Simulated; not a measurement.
# O4Cs4Cu4, PBE +U: a self-consistent calculation at fixed positions

Program: an electronic-structure code (development build), plane waves with its own PAW datasets. The cell matches entry 1536681 of the Crystallography Open Database, at 1.028 times its volume per atom.

## Input

Lengths are in Å, energies in eV and positions fractional. Keys for the starting density, mixing and convergence are left out.

```yaml
crystal:
  lattice:
    - [-5.13237378, 0.0, 0.0]
    - [0.0, -5.16567467, 2.97639333]
    - [0.0, 10.33134935, 5.95278666]
  atoms:
    - { symbol: O, position: [0.75, 0.1337, 0.43395] }
    - { symbol: O, position: [0.75, 0.1337, 0.93395] }
    - { symbol: O, position: [0.25, 0.8679, 0.06685] }
    - { symbol: O, position: [0.25, 0.8679, 0.56685] }
    - { symbol: Cs, position: [0.75, 0.6725, 0.16375] }
    - { symbol: Cs, position: [0.75, 0.6725, 0.66375] }
    - { symbol: Cs, position: [0.25, 0.3275, 0.33625] }
    - { symbol: Cs, position: [0.25, 0.3275, 0.83625] }
    - { symbol: Cu, position: [0.0, 0.0062, 0.0031] }
    - { symbol: Cu, position: [0.0, 0.0062, 0.5031] }
    - { symbol: Cu, position: [0.5, 0.0062, 0.0031] }
    - { symbol: Cu, position: [0.5, 0.0062, 0.5031] }
kpoints:
  mp_grid: { grid: [4, 4, 2], shift: [0.0, 0.0, 0.0] }
magnetization:
  spin_polarized: false
scf:
  occupations: { method: fermi_dirac }
hamiltonian:
  pseudopotentials: { kind: paw }
  xc: pbe
  hubbard:
    projectors: all-electron-ortho-atomic
    sites:
      - { species: Cu, l: d, u_eff: 2.22 }
      - { species: O, l: p, u_eff: 1.86 }
basis:
  ecutwfc: 420
```

## Result

- Free energy: -51451.2496 eV per cell, -4287.6041 eV per atom (its zero depends on the PAW datasets)
- Energy extrapolated to zero smearing: -51451.2495 eV per cell
- Valence electrons: 136
- k-points at the start of the run: 18
- Spin: not polarised

Electrons near each atom are the smooth valence density's integral over a sphere (radii in Å: O 0.95, Cs 1.40, Cu 1.40). The spheres may overlap, only waves up to 11 Å⁻¹ are summed, and the values aren't ionic charges.

| Atom | Electrons |
|---|---|
| O 1 | 5.62 |
| O 2 | 5.62 |
| O 3 | 5.62 |
| O 4 | 5.62 |
| Cs 5 | 6.71 |
| Cs 6 | 6.71 |
| Cs 7 | 6.71 |
| Cs 8 | 6.71 |
| Cu 9 | 18.98 |
| Cu 10 | 18.98 |
| Cu 11 | 18.98 |
| Cu 12 | 18.98 |

Eigenvalues of the Hubbard occupation matrices (for one spin):

- O 1 2p: 0.83 0.85 0.94
- O 2 2p: 0.83 0.85 0.94
- O 3 2p: 0.83 0.85 0.94
- O 4 2p: 0.83 0.85 0.94
- Cu 9 3d: 0.86 0.99 1.00 1.00 1.00
- Cu 10 3d: 0.86 0.99 1.00 1.00 1.00
- Cu 11 3d: 0.86 0.99 1.00 1.00 1.00
- Cu 12 3d: 0.86 0.99 1.00 1.00 1.00

Long-wave Fourier components of the smooth valence density, as the integral over the cell of the density times exp(-iG·r), in electrons:

| h k l | d, Å | Re | Im |
|---|---|---|---|
| 0 1 -2 | 5.166 | 52.8 | 0.00 |
| 0 0 2 | 5.158 | 72.7 | -2.76 |
| 0 1 0 | 5.158 | 72.7 | -2.76 |
| 1 1 -2 | 3.641 | 34.1 | 0.00 |
| 1 -1 2 | 3.641 | -34.1 | 0.00 |
| 1 0 2 | 3.638 | -0.29 | 0.07 |
| 1 0 -2 | 3.638 | 0.29 | 0.07 |
| 1 1 0 | 3.638 | 0.29 | -0.07 |
| 1 -1 0 | 3.638 | -0.29 | -0.07 |
| 0 1 -4 | 2.981 | 55.1 | 2.19 |
| 0 2 -2 | 2.981 | 55.1 | -2.19 |
| 0 1 2 | 2.976 | 87.3 | -4.69 |
| 0 2 -4 | 2.583 | 35.2 | 0.00 |
| 0 0 4 | 2.579 | 47.3 | -4.17 |

This state isn't known to be the ground state.
